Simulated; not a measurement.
# O4Bi2IEr, a composed functional: a self-consistent calculation at fixed positions

Program: an electronic-structure code (development build), plane waves with its own PAW datasets. The cell is strained, with displaced atoms. It was generated, and needn't be a real material.

## Input

Lengths are in Å, energies in eV and positions fractional. Keys for the starting density, mixing and convergence are left out.

```yaml
crystal:
  lattice:
    - [3.740957, 0.003798, 0.003753]
    - [0.003798, 3.753308, 0.012801]
    - [0.009218, 0.031444, 9.180301]
  atoms:
    - { symbol: O, position: [0.971817, 0.51063, 0.138779] }
    - { symbol: O, position: [0.500707, 0.01085, 0.146996] }
    - { symbol: O, position: [0.977097, 0.443049, 0.852883] }
    - { symbol: O, position: [0.453677, 0.028634, 0.868581] }
    - { symbol: Bi, position: [0.52502, 0.500155, 0.265703] }
    - { symbol: Bi, position: [0.475833, 0.521217, 0.740783] }
    - { symbol: I, position: [0.937443, 0.001244, 0.488887] }
    - { symbol: Er, position: [0.969822, 0.027852, 0.98474] }
kpoints:
  mp_grid: { grid: [5, 5, 2], shift: [0.5, 0.5, 0.0] }
magnetization:
  spin_polarized: false
scf:
  occupations: { method: gaussian, width: 0.1611 }
  lower_state_search: "off"
hamiltonian:
  pseudopotentials: { kind: paw }
  xc: { exchange: rpw86, correlation: pbe }
basis:
  ecutwfc: 420
```

## Result

- Free energy: -46976.8557 eV per cell, -5872.1070 eV per atom (its zero depends on the PAW datasets)
- Energy extrapolated to zero smearing: -46976.7253 eV per cell
- Valence electrons: 93
- k-points at the start of the run: 26
- Spin: not polarised

Electrons near each atom are the smooth valence density's integral over a sphere (radii in Å: O 0.95, Bi 1.40, I 1.40, Er 1.40). The spheres may overlap, only waves up to 11 Å⁻¹ are summed, and the values aren't ionic charges.

| Atom | Electrons |
|---|---|
| O 1 | 5.76 |
| O 2 | 5.74 |
| O 3 | 5.86 |
| O 4 | 5.82 |
| Bi 5 | 12.96 |
| Bi 6 | 12.88 |
| I 7 | 15.20 |
| Er 8 | 20.48 |

Long-wave Fourier components of the smooth valence density, as its integral over the cell times exp(-iG·r), in electrons:

| h k l | d, Å | Re | Im |
|---|---|---|---|
| 0 0 1 | 9.180 | 17.4 | 0.66 |
| 0 0 2 | 4.590 | 4.97 | 6.12 |
| 0 1 0 | 3.753 | 9.45 | -4.35 |
| 1 0 0 | 3.741 | 8.45 | 7.89 |
| 0 1 1 | 3.482 | 7.12 | -3.86 |
| 1 0 1 | 3.467 | 10.3 | 0.02 |
| 0 1 -1 | 3.466 | 4.95 | -4.83 |
| 1 0 -1 | 3.462 | 2.54 | -2.75 |
| 0 0 3 | 3.060 | -8.33 | 2.30 |
| 0 1 2 | 2.915 | 41.8 | 0.87 |
| 1 0 2 | 2.903 | 37.2 | 9.43 |
| 1 0 -2 | 2.897 | 37.0 | 2.94 |
| 0 1 -2 | 2.896 | 35.8 | -6.81 |
| 1 1 0 | 2.652 | 19.1 | 0.02 |

This state isn't known to be the ground state.
